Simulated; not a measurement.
# F12Sb2Mn, LDA: a self-consistent calculation at fixed positions

Program: an electronic-structure code (development build), plane waves with its own PAW datasets. The cell matches entry 1535152 of the Crystallography Open Database, at 1.015 times its volume per atom.

## Input

Lengths are in Å, energies in eV and positions fractional. Keys for the starting density, mixing and convergence are left out.

```yaml
crystal:
  lattice:
    - [5.198261, 0.0, 0.0]
    - [2.571305, 4.947854, 0.0]
    - [0.129288, 2.708723, 8.503433]
  atoms:
    - { symbol: F, position: [0.958, 0.2364, 0.5706] }
    - { symbol: F, position: [0.042, 0.7636, 0.4294] }
    - { symbol: F, position: [0.975, 0.2397, 0.8626] }
    - { symbol: F, position: [0.025, 0.7603, 0.1374] }
    - { symbol: Sb, position: [0.23136, 0.99248, 0.76257] }
    - { symbol: Sb, position: [0.76864, 0.00752, 0.23743] }
    - { symbol: F, position: [0.519, 0.7717, 0.9325] }
    - { symbol: F, position: [0.481, 0.2283, 0.0675] }
    - { symbol: Mn, position: [0.5, 0.5, 0.5] }
    - { symbol: F, position: [0.4715, 0.7789, 0.631] }
    - { symbol: F, position: [0.5285, 0.2211, 0.369] }
    - { symbol: F, position: [0.05, 0.7649, 0.7903] }
    - { symbol: F, position: [0.95, 0.2351, 0.2097] }
    - { symbol: F, position: [0.4104, 0.232, 0.6904] }
    - { symbol: F, position: [0.5896, 0.768, 0.3096] }
kpoints:
  mp_grid: { grid: [4, 4, 2], shift: [0.0, 0.0, 0.0] }
magnetization:
  spin_polarized: false
scf:
  occupations: { method: fermi_dirac, width: 0.0468 }
  lower_state_search: "off"
hamiltonian:
  pseudopotentials: { kind: paw }
  xc: lda
basis:
  ecutwfc: 420
```

## Result

- Free energy: -26033.8332 eV per cell, -1735.5889 eV per atom (its zero depends on the PAW datasets)
- Energy extrapolated to zero smearing: -26033.7709 eV per cell
- Valence electrons: 129
- k-points at the start of the run: 20
- Spin: not polarised

Electrons near each atom are the smooth valence density's integral over a sphere (radii in Å: F 0.96, Sb 1.40, Mn 1.40). The spheres may overlap, only waves up to 11 Å⁻¹ are summed, and the values aren't ionic charges.

| Atom | Electrons |
|---|---|
| F 1 | 6.70 |
| F 2 | 6.70 |
| F 3 | 6.71 |
| F 4 | 6.71 |
| Sb 5 | 14.43 |
| Sb 6 | 14.43 |
| F 7 | 6.71 |
| F 8 | 6.71 |
| Mn 9 | 14.06 |
| F 10 | 6.71 |
| F 11 | 6.71 |
| F 12 | 6.70 |
| F 13 | 6.70 |
| F 14 | 6.71 |
| F 15 | 6.71 |

Long-wave Fourier components of the smooth valence density, as the integral over the cell of the density times exp(-iG·r), in electrons:

| h k l | d, Å | Re | Im |
|---|---|---|---|
| 0 0 1 | 8.503 | -13.6 | 0.00 |
| 0 1 1 | 4.785 | 12.7 | 0.00 |
| 0 1 0 | 4.714 | 18.6 | 0.00 |
| 1 0 0 | 4.572 | -8.50 | 0.00 |
| 1 1 0 | 4.532 | 16.8 | 0.00 |
| 1 1 1 | 4.296 | 16.8 | 0.00 |
| 1 0 -1 | 4.269 | -16.0 | 0.00 |
| 0 0 2 | 4.252 | -15.9 | 0.00 |
| 1 0 1 | 3.822 | 40.4 | 0.00 |
| 0 1 2 | 3.779 | -40.4 | 0.00 |
| 1 1 -1 | 3.756 | -39.5 | 0.00 |
| 0 1 -1 | 3.677 | 13.0 | 0.00 |
| 1 1 2 | 3.384 | 12.8 | 0.00 |
| 1 0 -2 | 3.342 | -14.9 | 0.00 |

This state isn't known to be the ground state. Spin polarisation was switched off, and a magnetic state may lie much lower.
